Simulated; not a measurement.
# LaGa4, r2SCAN: a self-consistent calculation at fixed positions

Program: an electronic-structure code (development build), plane waves with its own PAW datasets. The cell is a known structure type with other elements put in, at an estimated volume. It was generated, and needn't be a real material.

## Input

Lengths are in Å, energies in eV and positions fractional. Keys for the starting density, mixing and convergence are left out.

```yaml
crystal:
  lattice:
    - [0.0, 4.474762, 0.0]
    - [4.474762, 0.0, 0.0]
    - [2.237381, 2.237381, -5.398008]
  atoms:
    - { symbol: La, position: [0.0, 0.0, 0.0] }
    - { symbol: Ga, position: [0.75, 0.25, 0.5] }
    - { symbol: Ga, position: [0.25, 0.75, 0.5] }
    - { symbol: Ga, position: [0.38299, 0.38299, 0.23402] }
    - { symbol: Ga, position: [0.61701, 0.61701, 0.76598] }
kpoints:
  mp_grid: { grid: [4, 4, 4], shift: [0.0, 0.0, 0.5] }
magnetization:
  spin_polarized: false
scf:
  occupations: { method: fermi_dirac, width: 0.0106 }
  lower_state_search: "off"
hamiltonian:
  pseudopotentials: { kind: paw }
  xc: r2scan
basis:
  ecutwfc: 500
```

## Result

- Free energy: -21428.4626 eV per cell, -4285.6925 eV per atom (its zero depends on the PAW datasets)
- Energy extrapolated to zero smearing: -21428.4614 eV per cell
- Valence electrons: 63
- k-points at the start of the run: 11
- Spin: not polarised

Electrons near each atom are the smooth valence density's integral over a sphere (radii in Å: La 1.40, Ga 1.40). The spheres may overlap, only waves up to 11 Å⁻¹ are summed, and the values aren't ionic charges.

| Atom | Electrons |
|---|---|
| La 1 | 8.05 |
| Ga 2 | 12.04 |
| Ga 3 | 12.04 |
| Ga 4 | 12.15 |
| Ga 5 | 12.15 |

Long-wave Fourier components of the smooth valence density, as its integral over the cell times exp(-iG·r), in electrons:

| h k l | d, Å | Re | Im |
|---|---|---|---|
| 0 0 1 | 5.398 | -12.9 | 0.00 |
| 0 1 0 | 4.134 | -9.58 | 0.00 |
| 0 1 1 | 4.134 | -9.58 | 0.00 |
| 1 0 0 | 4.134 | -9.58 | 0.00 |
| 1 0 1 | 4.134 | -9.58 | 0.00 |
| 1 1 1 | 3.164 | 4.26 | 0.00 |
| 1 -1 0 | 3.164 | 4.26 | 0.00 |
| 0 1 2 | 2.804 | 13.8 | 0.00 |
| 0 1 -1 | 2.804 | 13.8 | 0.00 |
| 1 0 2 | 2.804 | 13.8 | 0.00 |
| 1 0 -1 | 2.804 | 13.8 | 0.00 |
| 1 1 0 | 2.730 | 22.2 | 0.00 |
| 1 1 2 | 2.730 | 22.2 | 0.00 |
| 1 -1 1 | 2.730 | 22.2 | 0.00 |

This state isn't known to be the ground state.
